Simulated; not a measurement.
# Ni2C2Cl6, a composed functional: a self-consistent calculation at fixed positions

Program: an electronic-structure code (development build), plane waves with its own PAW datasets. The cell is a known structure type with other elements put in, at an estimated volume. It was generated, and needn't be a real material.

## Input

Lengths are in Å, energies in eV and positions fractional. Keys for the starting density, mixing and convergence are left out.

```yaml
crystal:
  lattice:
    - [6.183715, 0.0, 0.0]
    - [-3.091857, 5.355255, 0.0]
    - [-3.091857, 1.785081, 6.585937]
  atoms:
    - { symbol: Ni, position: [0.0, 0.0, 0.0] }
    - { symbol: Ni, position: [0.5, 0.5, 0.5] }
    - { symbol: C, position: [0.25, 0.75, 0.75] }
    - { symbol: C, position: [0.75, 0.25, 0.25] }
    - { symbol: Cl, position: [0.9701, 0.4701, 0.75] }
    - { symbol: Cl, position: [0.5299, 0.75, 0.75] }
    - { symbol: Cl, position: [0.25, 0.0299, 0.75] }
    - { symbol: Cl, position: [0.0299, 0.5299, 0.25] }
    - { symbol: Cl, position: [0.4701, 0.25, 0.25] }
    - { symbol: Cl, position: [0.75, 0.9701, 0.25] }
kpoints:
  mp_grid: { grid: [4, 4, 3], shift: [0.5, 0.5, 0.5] }
magnetization:
  spin_polarized: false
scf:
  occupations: { method: fermi_dirac }
  lower_state_search: "off"
hamiltonian:
  pseudopotentials: { kind: paw }
  xc: { exchange: { rpw86: 0.13, rpbe: 0.87 }, correlation: pbe }
basis:
  ecutwfc: 420
```

## Result

- Free energy: -18700.6344 eV per cell, -1870.0634 eV per atom (its zero depends on the PAW datasets)
- Energy extrapolated to zero smearing: -18700.5046 eV per cell
- Valence electrons: 86
- k-points at the start of the run: 16
- Spin: not polarised

Electrons near each atom are the smooth valence density's integral over a sphere (radii in Å: Ni 1.38, C 1.06, Cl 1.28). The spheres may overlap, only waves up to 11 Å⁻¹ are summed, and the values aren't ionic charges.

| Atom | Electrons |
|---|---|
| Ni 1 | 17.01 |
| Ni 2 | 17.01 |
| C 3 | 4.20 |
| C 4 | 4.20 |
| Cl 5 | 6.38 |
| Cl 6 | 6.38 |
| Cl 7 | 6.38 |
| Cl 8 | 6.38 |
| Cl 9 | 6.38 |
| Cl 10 | 6.38 |

Long-wave Fourier components of the smooth valence density, as its integral over the cell times exp(-iG·r), in electrons:

| h k l | d, Å | Re | Im |
|---|---|---|---|
| 1 -1 0 | 4.708 | 18.9 | 0.00 |
| 0 1 1 | 4.708 | 18.9 | 0.00 |
| 1 0 -1 | 4.708 | 18.9 | 0.00 |
| 1 0 1 | 3.631 | 40.0 | 0.00 |
| 1 -1 -2 | 3.631 | 40.0 | 0.00 |
| 0 1 -1 | 3.631 | 40.0 | 0.00 |
| 0 0 2 | 3.293 | 0.89 | 0.00 |
| 1 1 0 | 3.092 | 23.0 | 0.00 |
| 1 -2 -1 | 3.092 | 23.0 | 0.00 |
| 2 -1 -1 | 3.092 | 23.0 | 0.00 |
| 1 -2 -2 | 2.799 | -14.5 | 0.00 |
| 2 -1 -2 | 2.799 | 14.5 | 0.00 |
| 1 1 1 | 2.799 | 14.5 | 0.00 |
| 1 1 -1 | 2.799 | -14.5 | 0.00 |

This state isn't known to be the ground state.
